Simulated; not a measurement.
# Bi4S4Br4, a composed functional: a self-consistent calculation at fixed positions

Program: an electronic-structure code (development build), plane waves with its own PAW datasets. The cell matches entry 1535795 of the Crystallography Open Database, at 1.038 times its volume per atom.

## Input

Lengths are in Å, energies in eV and positions fractional. Keys for the starting density, mixing and convergence are left out.

```yaml
crystal:
  lattice:
    - [8.12037103, 0.0, 0.0]
    - [0.0, 9.82139638, 0.0]
    - [0.0, 0.0, 4.06018551]
  atoms:
    - { symbol: Bi, position: [0.138, 0.135, 0.25] }
    - { symbol: Bi, position: [0.862, 0.865, 0.75] }
    - { symbol: Bi, position: [0.638, 0.365, 0.25] }
    - { symbol: Bi, position: [0.362, 0.635, 0.75] }
    - { symbol: S, position: [0.8, 0.04, 0.25] }
    - { symbol: S, position: [0.2, 0.96, 0.75] }
    - { symbol: S, position: [0.3, 0.46, 0.25] }
    - { symbol: S, position: [0.7, 0.54, 0.75] }
    - { symbol: Br, position: [0.48, 0.82, 0.25] }
    - { symbol: Br, position: [0.52, 0.18, 0.75] }
    - { symbol: Br, position: [0.98, 0.68, 0.25] }
    - { symbol: Br, position: [0.02, 0.32, 0.75] }
kpoints:
  mp_grid: { grid: [3, 2, 5], shift: [0.0, 0.5, 0.5] }
magnetization:
  spin_polarized: false
scf:
  occupations: { method: fermi_dirac, width: 0.018 }
  lower_state_search: "off"
hamiltonian:
  pseudopotentials: { kind: paw }
  xc: { exchange: r2scan, correlation: pbesol }
basis:
  ecutwfc: 500
```

## Result

- Free energy: -64540.3555 eV per cell, -5378.3630 eV per atom (its zero depends on the PAW datasets)
- Energy extrapolated to zero smearing: -64540.3555 eV per cell
- Valence electrons: 112
- k-points at the start of the run: 6
- Spin: not polarised

Electrons near each atom are the smooth valence density's integral over a sphere (radii in Å: Bi 1.40, S 1.32, Br 1.40). The spheres may overlap, only waves up to 11 Å⁻¹ are summed, and the values aren't ionic charges.

| Atom | Electrons |
|---|---|
| Bi 1 | 12.56 |
| Bi 2 | 12.56 |
| Bi 3 | 12.56 |
| Bi 4 | 12.56 |
| S 5 | 5.27 |
| S 6 | 5.27 |
| S 7 | 5.27 |
| S 8 | 5.27 |
| Br 9 | 6.14 |
| Br 10 | 6.14 |
| Br 11 | 6.14 |
| Br 12 | 6.14 |

Long-wave Fourier components of the smooth valence density, as its integral over the cell times exp(-iG·r), in electrons:

| h k l | d, Å | Re | Im |
|---|---|---|---|
| 1 1 0 | 6.258 | 17.6 | 0.00 |
| 1 -1 0 | 6.258 | 17.6 | 0.00 |
| 0 2 0 | 4.911 | -2.94 | 0.00 |
| 1 2 0 | 4.202 | -21.9 | 0.00 |
| 1 -2 0 | 4.202 | 21.9 | 0.00 |
| 2 0 0 | 4.060 | -2.15 | 0.00 |
| 2 1 0 | 3.752 | -29.7 | 0.00 |
| 2 -1 0 | 3.752 | 29.7 | 0.00 |
| 0 1 1 | 3.752 | -17.4 | 0.00 |
| 0 1 -1 | 3.752 | 17.4 | 0.00 |
| 1 1 1 | 3.406 | -6.67 | 0.00 |
| 1 1 -1 | 3.406 | 6.67 | 0.00 |
| 1 -1 1 | 3.406 | -6.67 | 0.00 |
| 1 -1 -1 | 3.406 | 6.67 | 0.00 |

This state isn't known to be the ground state.
